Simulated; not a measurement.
# Cr2Al4O7, a composed functional +U: a self-consistent calculation at fixed positions

Program: an electronic-structure code (development build), plane waves with its own PAW datasets. The cell is a known structure type with other elements put in, at an estimated volume. It was generated, and needn't be a real material.

## Input

Lengths are in Å, energies in eV and positions fractional. Keys for the starting density, mixing and convergence are left out.

```yaml
crystal:
  lattice:
    - [0.0, 4.01696939, 4.01696939]
    - [4.01696939, 0.0, 4.01696939]
    - [4.01696939, 4.01696939, 0.0]
  atoms:
    - { symbol: Cr, position: [0.0, 0.0, 0.0] }
    - { symbol: Cr, position: [0.25, 0.25, 0.25] }
    - { symbol: Al, position: [0.6158, 0.6158, 0.6158] }
    - { symbol: Al, position: [0.1526, 0.6158, 0.6158] }
    - { symbol: Al, position: [0.6158, 0.6158, 0.1526] }
    - { symbol: Al, position: [0.6158, 0.1526, 0.6158] }
    - { symbol: O, position: [0.757, 0.243, 0.243] }
    - { symbol: O, position: [0.757, 0.243, 0.757] }
    - { symbol: O, position: [0.243, 0.757, 0.757] }
    - { symbol: O, position: [0.243, 0.757, 0.243] }
    - { symbol: O, position: [0.757, 0.757, 0.243] }
    - { symbol: O, position: [0.243, 0.243, 0.757] }
    - { symbol: O, position: [0.75, 0.75, 0.75] }
kpoints:
  mp_grid: { grid: [4, 4, 4], shift: [0.0, 0.0, 0.0] }
magnetization:
  spin_polarized: false
scf:
  occupations: { method: cold, width: 0.0713 }
  lower_state_search: "off"
hamiltonian:
  pseudopotentials: { kind: paw }
  xc: { exchange: b88, correlation: lyp }
  hubbard:
    projectors: all-electron-ortho-atomic
    sites: [{ species: Cr, l: d, u_eff: 4.84 }]
basis:
  ecutwfc: 420
```

## Result

- Free energy: -12914.5361 eV per cell, -993.4259 eV per atom (its zero depends on the PAW datasets)
- Energy extrapolated to zero smearing: -12914.5341 eV per cell
- Valence electrons: 82
- k-points at the start of the run: 8
- Spin: not polarised

Electrons near each atom are the smooth valence density's integral over a sphere (radii in Å: Cr 1.40, Al 1.40, O 0.95). The spheres may overlap, only waves up to 11 Å⁻¹ are summed, and the values aren't ionic charges.

| Atom | Electrons |
|---|---|
| Cr 1 | 14.51 |
| Cr 2 | 12.66 |
| Al 3 | 4.65 |
| Al 4 | 4.65 |
| Al 5 | 4.65 |
| Al 6 | 4.65 |
| O 7 | 5.92 |
| O 8 | 5.92 |
| O 9 | 5.92 |
| O 10 | 5.92 |
| O 11 | 5.92 |
| O 12 | 5.92 |
| O 13 | 5.95 |

Eigenvalues of the Hubbard occupation matrices (for one spin):

- Cr 1 3d: 0.20 0.20 0.66 0.66 0.66
- Cr 2 3d: 0.11 0.11 0.11 0.99 0.99

Long-wave Fourier components of the smooth valence density, as its integral over the cell times exp(-iG·r), in electrons:

| h k l | d, Å | Re | Im |
|---|---|---|---|
| 0 0 1 | 4.638 | 10.5 | -4.56 |
| 0 1 0 | 4.638 | 10.5 | -4.56 |
| 1 0 0 | 4.638 | 10.5 | -4.56 |
| 1 1 1 | 4.638 | 10.5 | 4.56 |
| 0 1 1 | 4.017 | 6.16 | 0.00 |
| 1 0 1 | 4.017 | 6.16 | 0.00 |
| 1 1 0 | 4.017 | 6.16 | 0.00 |
| 0 1 -1 | 2.840 | 13.9 | 0.00 |
| 1 0 -1 | 2.840 | 13.9 | 0.00 |
| 1 1 2 | 2.840 | 13.9 | 0.00 |
| 1 2 1 | 2.840 | 13.9 | 0.00 |
| 1 -1 0 | 2.840 | 13.9 | 0.00 |
| 2 1 1 | 2.840 | 13.9 | 0.00 |
| 0 1 2 | 2.422 | 7.81 | 4.35 |

A later search on this cell and these settings reached a lower state, so the state above isn't the ground state.
